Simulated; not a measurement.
# Bi2Ba2Ag2, r2SCAN: a self-consistent calculation at fixed positions

Program: an electronic-structure code (development build), plane waves with its own PAW datasets. The cell is strained, with displaced atoms. It was generated, and needn't be a real material.

## Input

Lengths are in Å, energies in eV and positions fractional. Keys for the starting density, mixing and convergence are left out.

```yaml
crystal:
  lattice:
    - [2.449403, 4.26333, -0.008935]
    - [-2.470741, 4.275649, -0.008512]
    - [-0.000782, -0.018601, 9.063466]
  atoms:
    - { symbol: Bi, position: [0.339526, 0.321541, 0.757166] }
    - { symbol: Bi, position: [0.669445, 0.66056, 0.257824] }
    - { symbol: Ba, position: [0.329213, 0.331709, 0.248729] }
    - { symbol: Ba, position: [0.663645, 0.65779, 0.750081] }
    - { symbol: Ag, position: [0.987426, 0.003693, 0.002971] }
    - { symbol: Ag, position: [0.00841, 0.996428, 0.497622] }
kpoints:
  mp_grid: { grid: [4, 4, 2], shift: [0.5, 0.0, 0.5] }
magnetization:
  spin_polarized: false
scf:
  occupations: { method: fermi_dirac }
  lower_state_search: "off"
hamiltonian:
  pseudopotentials: { kind: paw }
  xc: r2scan
basis:
  ecutwfc: 500
```

## Result

- Free energy: -51955.9919 eV per cell, -8659.3320 eV per atom (its zero depends on the PAW datasets)
- Energy extrapolated to zero smearing: -51955.9644 eV per cell
- Valence electrons: 88
- k-points at the start of the run: 16
- Spin: not polarised

Electrons near each atom are the smooth valence density's integral over a sphere (radii in Å: Bi 1.40, Ba 1.40, Ag 1.40). The spheres may overlap, only waves up to 11 Å⁻¹ are summed, and the values aren't ionic charges.

| Atom | Electrons |
|---|---|
| Bi 1 | 13.12 |
| Bi 2 | 13.12 |
| Ba 3 | 7.61 |
| Ba 4 | 7.61 |
| Ag 5 | 17.90 |
| Ag 6 | 17.89 |

Long-wave Fourier components of the smooth valence density, as the integral over the cell of the density times exp(-iG·r), in electrons:

| h k l | d, Å | Re | Im |
|---|---|---|---|
| 0 0 1 | 9.063 | 0.02 | -0.60 |
| 0 0 2 | 4.532 | -2.82 | 1.91 |
| 0 1 0 | 4.272 | 14.6 | -0.79 |
| 1 1 0 | 4.269 | 14.5 | -0.21 |
| 1 0 0 | 4.254 | 14.3 | 0.58 |
| 1 1 -1 | 3.869 | 8.49 | 2.61 |
| 0 1 -1 | 3.867 | -8.92 | -1.73 |
| 0 1 1 | 3.862 | 9.00 | -1.32 |
| 1 1 1 | 3.856 | -8.56 | 1.62 |
| 1 0 -1 | 3.854 | -8.63 | 2.26 |
| 1 0 1 | 3.848 | 8.53 | -0.07 |
| 1 1 -2 | 3.114 | 37.6 | 1.59 |
| 0 1 -2 | 3.112 | 37.8 | 1.38 |
| 0 1 2 | 3.106 | 37.5 | -0.25 |

This state isn't known to be the ground state.
